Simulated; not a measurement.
# Br2Li2, r2SCAN: a self-consistent calculation at fixed positions

Program: an electronic-structure code (development build), plane waves with its own PAW datasets. The cell is a known structure type with other elements put in, then strained and with its atoms displaced. It was generated, and needn't be a real material.

## Input

Lengths are in Å, energies in eV and positions fractional. Keys for the starting density, mixing and convergence are left out.

```yaml
crystal:
  lattice:
    - [-0.108232, 3.857357, 3.697848]
    - [3.463454, 0.149457, 3.440159]
    - [3.47556, 3.611775, 0.137351]
  atoms:
    - { symbol: Br, position: [0.992387, 0.014774, 0.995418] }
    - { symbol: Br, position: [0.255395, 0.220628, 0.267593] }
    - { symbol: Li, position: [0.493266, 0.535119, 0.460959] }
    - { symbol: Li, position: [0.745558, 0.765038, 0.731602] }
kpoints:
  mp_grid: { grid: [4, 5, 5], shift: [0.0, 0.5, 0.5] }
magnetization:
  spin_polarized: false
scf:
  occupations: { method: fermi_dirac }
  lower_state_search: "off"
hamiltonian:
  pseudopotentials: { kind: paw }
  xc: r2scan
basis:
  ecutwfc: 500
```

## Result

- Free energy: -5999.4140 eV per cell, -1499.8535 eV per atom (its zero depends on the PAW datasets)
- Energy extrapolated to zero smearing: -5999.4140 eV per cell
- Valence electrons: 20
- k-points at the start of the run: 51
- Spin: not polarised

Electrons near each atom are the smooth valence density's integral over a sphere (radii in Å: Br 1.40, Li 1.40). The spheres may overlap, only waves up to 11 Å⁻¹ are summed, and the values aren't ionic charges.

| Atom | Electrons |
|---|---|
| Br 1 | 6.14 |
| Br 2 | 6.14 |
| Li 3 | 2.28 |
| Li 4 | 2.25 |

Long-wave Fourier components of the smooth valence density, as the integral over the cell of the density times exp(-iG·r), in electrons:

| h k l | d, Å | Re | Im |
|---|---|---|---|
| 1 0 0 | 4.341 | 2.42 | -2.51 |
| 1 1 1 | 4.169 | 2.44 | 2.31 |
| 0 0 1 | 3.967 | 1.70 | -2.74 |
| 0 1 0 | 3.944 | 3.37 | -2.22 |
| 1 0 1 | 3.642 | -0.03 | 1.16 |
| 0 1 1 | 3.521 | 0.00 | -0.63 |
| 1 1 0 | 3.483 | 0.01 | -0.90 |
| 2 1 1 | 2.667 | 7.82 | 0.40 |
| 1 -1 0 | 2.562 | 7.16 | 0.49 |
| 1 0 -1 | 2.517 | 7.06 | -0.30 |
| 1 1 2 | 2.502 | 6.92 | 0.68 |
| 1 2 1 | 2.438 | 6.60 | -0.13 |
| 0 1 -1 | 2.390 | 6.14 | -0.80 |
| 2 0 1 | 2.274 | 0.36 | -0.60 |

This state isn't known to be the ground state.
